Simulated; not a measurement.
# LiCs2F6Ga, r2SCAN: a self-consistent calculation at fixed positions

Program: an electronic-structure code (development build), plane waves with its own PAW datasets. The cell is a slab in vacuum. It was generated, and needn't be a real material.

## Input

Lengths are in Å, energies in eV and positions fractional. Keys for the starting density, mixing and convergence are left out.

```yaml
crystal:
  lattice:
    - [6.282425, 0.0, 0.0]
    - [-0.022626, 5.334479, 0.0]
    - [0.0, 0.0, 21.45394699]
  atoms:
    - { symbol: Li, position: [0.363324, 0.546615, 0.5703269] }
    - { symbol: Cs, position: [0.434089, 0.329564, 0.39858698] }
    - { symbol: Cs, position: [0.862669, 0.7628, 0.48385908] }
    - { symbol: F, position: [0.599222, 0.753323, 0.60380251] }
    - { symbol: F, position: [0.386447, 0.759436, 0.50933928] }
    - { symbol: F, position: [0.220547, 0.741415, 0.59915538] }
    - { symbol: F, position: [0.865433, 0.20592, 0.39619749] }
    - { symbol: F, position: [0.139021, 0.221821, 0.53505315] }
    - { symbol: F, position: [0.598245, 0.30307, 0.53225247] }
    - { symbol: Ga, position: [0.342129, 0.040276, 0.56770833] }
kpoints:
  mp_grid: { grid: [3, 4, 1], shift: [0.5, 0.5, 0.0] }
magnetization:
  spin_polarized: false
scf:
  occupations: { method: gaussian, width: 0.0103 }
  lower_state_search: "off"
hamiltonian:
  pseudopotentials: { kind: paw }
  xc: r2scan
efield:
  axis: 3
  dipole_correction: true
  amplitude: -0.296
basis:
  ecutwfc: 500
```

## Result

- Free energy: -20232.7006 eV per cell, -2023.2701 eV per atom (its zero depends on the PAW datasets)
- Energy extrapolated to zero smearing: -20232.7006 eV per cell
- Valence electrons: 76
- k-points at the start of the run: 6
- Spin: not polarised

Electrons near each atom are the smooth valence density's integral over a sphere (radii in Å: Li 1.40, Cs 1.40, F 0.96, Ga 1.40). The spheres may overlap, only waves up to 11 Å⁻¹ are summed, and the values aren't ionic charges.

| Atom | Electrons |
|---|---|
| Li 1 | 5.65 |
| Cs 2 | 6.67 |
| Cs 3 | 6.68 |
| F 4 | 6.65 |
| F 5 | 6.77 |
| F 6 | 6.80 |
| F 7 | 6.67 |
| F 8 | 6.74 |
| F 9 | 6.64 |
| Ga 10 | 12.51 |

Long-wave Fourier components of the smooth valence density, as its integral over the cell times exp(-iG·r), in electrons:

| h k l | d, Å | Re | Im |
|---|---|---|---|
| 0 0 1 | 21.454 | -67.5 | 8.00 |
| 0 0 2 | 10.727 | 45.6 | -15.2 |
| 0 0 3 | 7.151 | -19.0 | 20.5 |
| 1 0 0 | 6.282 | -15.4 | -11.8 |
| 1 0 1 | 6.029 | 22.3 | 4.84 |
| 1 0 -1 | 6.029 | 4.78 | 17.0 |
| 1 0 2 | 5.421 | -24.0 | 2.17 |
| 1 0 -2 | 5.421 | 6.52 | -19.1 |
| 0 0 4 | 5.364 | -2.93 | -22.7 |
| 0 1 0 | 5.335 | 6.94 | -0.56 |
| 0 1 1 | 5.177 | -17.9 | 4.02 |
| 0 1 -1 | 5.177 | 5.02 | -3.14 |
| 0 1 2 | 4.777 | 21.5 | -6.38 |
| 0 1 -2 | 4.777 | -11.7 | 6.05 |

This state isn't known to be the ground state.
